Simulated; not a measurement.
# Tl4Na4, PBE: a self-consistent calculation at fixed positions

Program: an electronic-structure code (development build), plane waves with its own PAW datasets. The cell is strained, with displaced atoms. It was generated, and needn't be a real material.

## Input

Lengths are in Å, energies in eV and positions fractional. Keys for the starting density, mixing and convergence are left out.

```yaml
crystal:
  lattice:
    - [-3.649274, -0.053481, 3.859744]
    - [3.761576, 0.020954, 3.972045]
    - [0.074435, 7.870068, -0.032528]
  atoms:
    - { symbol: Tl, position: [0.004581, 0.00455, 0.497942] }
    - { symbol: Tl, position: [0.509116, 0.493201, 0.002049] }
    - { symbol: Tl, position: [0.00125, 0.505439, 0.749522] }
    - { symbol: Tl, position: [0.514218, 0.987245, 0.248626] }
    - { symbol: Na, position: [0.018555, 0.989226, 0.009037] }
    - { symbol: Na, position: [0.500136, 0.492603, 0.495784] }
    - { symbol: Na, position: [0.00316, 0.509842, 0.251486] }
    - { symbol: Na, position: [0.493193, 0.995036, 0.743001] }
kpoints:
  mp_grid: { grid: [4, 4, 3], shift: [0.5, 0.0, 0.0] }
magnetization:
  spin_polarized: false
scf:
  occupations: { method: fermi_dirac }
  lower_state_search: "off"
hamiltonian:
  pseudopotentials: { kind: paw }
  xc: pbe
basis:
  ecutwfc: 420
```

## Result

- Free energy: -51723.2453 eV per cell, -6465.4057 eV per atom (its zero depends on the PAW datasets)
- Energy extrapolated to zero smearing: -51723.1854 eV per cell
- Valence electrons: 88
- k-points at the start of the run: 24
- Spin: not polarised

Electrons near each atom are the smooth valence density's integral over a sphere (radii in Å: Tl 1.40, Na 1.40). The spheres may overlap, only waves up to 11 Å⁻¹ are summed, and the values aren't ionic charges.

| Atom | Electrons |
|---|---|
| Tl 1 | 11.26 |
| Tl 2 | 11.25 |
| Tl 3 | 11.25 |
| Tl 4 | 11.26 |
| Na 5 | 8.25 |
| Na 6 | 8.25 |
| Na 7 | 8.25 |
| Na 8 | 8.25 |

Long-wave Fourier components of the smooth valence density, as its integral over the cell times exp(-iG·r), in electrons:

| h k l | d, Å | Re | Im |
|---|---|---|---|
| 0 0 1 | 7.869 | -0.39 | -1.01 |
| 0 1 0 | 5.462 | -0.02 | 1.36 |
| 1 0 0 | 5.303 | 0.01 | -0.26 |
| 0 1 1 | 4.505 | -3.57 | -3.58 |
| 0 1 -1 | 4.469 | -4.88 | 4.96 |
| 1 0 -1 | 4.439 | -4.91 | -3.76 |
| 1 0 1 | 4.357 | -2.69 | 3.54 |
| 0 0 2 | 3.934 | -0.03 | -1.18 |
| 1 1 0 | 3.914 | 0.02 | -0.17 |
| 1 -1 0 | 3.704 | -0.04 | -1.69 |
| 1 1 -1 | 3.517 | -0.48 | 0.49 |
| 1 1 1 | 3.493 | 1.14 | -1.08 |
| 1 -1 -1 | 3.377 | -1.04 | -0.81 |
| 1 -1 1 | 3.326 | 1.36 | -2.55 |

This state isn't known to be the ground state.
